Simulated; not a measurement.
# NiMnF6, r2SCAN +U: a self-consistent calculation at fixed positions

Program: an electronic-structure code (development build), plane waves with its own PAW datasets. The cell is a known structure type with other elements put in, at an estimated volume. It was generated, and needn't be a real material.

## Input

Lengths are in Å, energies in eV and positions fractional. Keys for the starting density, mixing and convergence are left out.

```yaml
crystal:
  lattice:
    - [2.4329909, 4.21406261, 0.0]
    - [-2.4329909, 4.21406261, 0.0]
    - [0.0, -2.80937573, 4.44155249]
  atoms:
    - { symbol: Ni, position: [0.5, 0.5, 0.5], spin: 2.0 }
    - { symbol: Mn, position: [0.0, 0.0, 0.0], spin: -4.5 }
    - { symbol: F, position: [0.22, 0.63, 0.775] }
    - { symbol: F, position: [0.925, 0.22, 0.775] }
    - { symbol: F, position: [0.63, 0.925, 0.775] }
    - { symbol: F, position: [0.78, 0.37, 0.225] }
    - { symbol: F, position: [0.075, 0.78, 0.225] }
    - { symbol: F, position: [0.37, 0.075, 0.225] }
kpoints:
  mp_grid: { grid: [5, 5, 4], shift: [0.0, 0.0, 0.0] }
magnetization:
  spin_polarized: true
scf:
  occupations: { method: fermi_dirac, width: 0.0171 }
hamiltonian:
  pseudopotentials: { kind: paw }
  xc: r2scan
  hubbard:
    projectors: all-electron-ortho-atomic
    sites: [{ species: Mn, l: d, u: 6.82, j: 0.83 }]
basis:
  ecutwfc: 500
```

## Result

- Free energy: -14606.4687 eV per cell, -1825.8086 eV per atom (its zero depends on the PAW datasets)
- Energy extrapolated to zero smearing: -14606.4687 eV per cell
- Valence electrons: 75
- k-points at the start of the run: 51
- Spin: collinear
- Total spin moment of the cell: about -1.0 μB

Electrons near each atom are the smooth valence density's integral over a sphere (radii in Å: Ni 1.38, Mn 1.40, F 0.96). The spheres may overlap, only waves up to 11 Å⁻¹ are summed, and the values aren't ionic charges. The spin moments are the program's own, from other spheres that don't overlap.

| Atom | Electrons | Spin moment, μB |
|---|---|---|
| Ni 1 | 16.96 | 1.76 |
| Mn 2 | 17.51 | -2.41 |
| F 3 | 6.80 | 0.01 |
| F 4 | 6.80 | 0.01 |
| F 5 | 6.80 | 0.01 |
| F 6 | 6.80 | 0.01 |
| F 7 | 6.80 | 0.01 |
| F 8 | 6.80 | 0.01 |

Eigenvalues of the Hubbard occupation matrices (spin up; spin down):

- Mn 2 3d: 0.10 0.10 0.11 0.31 0.31; 0.37 0.37 0.99 0.99 0.99

Long-wave Fourier components of the smooth valence density, as its integral over the cell times exp(-iG·r), in electrons:

| h k l | d, Å | Re | Im |
|---|---|---|---|
| 0 0 1 | 4.442 | 2.64 | 0.00 |
| 1 1 -1 | 4.018 | 1.53 | 0.00 |
| 0 1 0 | 4.018 | 1.53 | 0.00 |
| 1 0 0 | 4.018 | 1.53 | 0.00 |
| 0 1 -1 | 3.561 | 28.2 | 0.00 |
| 1 0 -1 | 3.561 | 28.2 | 0.00 |
| 1 1 0 | 3.561 | 28.2 | 0.00 |
| 1 1 -2 | 2.613 | 20.2 | 0.00 |
| 0 1 1 | 2.613 | 20.2 | 0.00 |
| 1 0 1 | 2.613 | 20.2 | 0.00 |
| 1 2 -1 | 2.433 | 7.33 | 0.00 |
| 2 1 -1 | 2.433 | 7.33 | 0.00 |
| 1 -1 0 | 2.433 | 7.33 | 0.00 |
| 0 1 -2 | 2.252 | -6.10 | 0.00 |

This state isn't known to be the ground state.
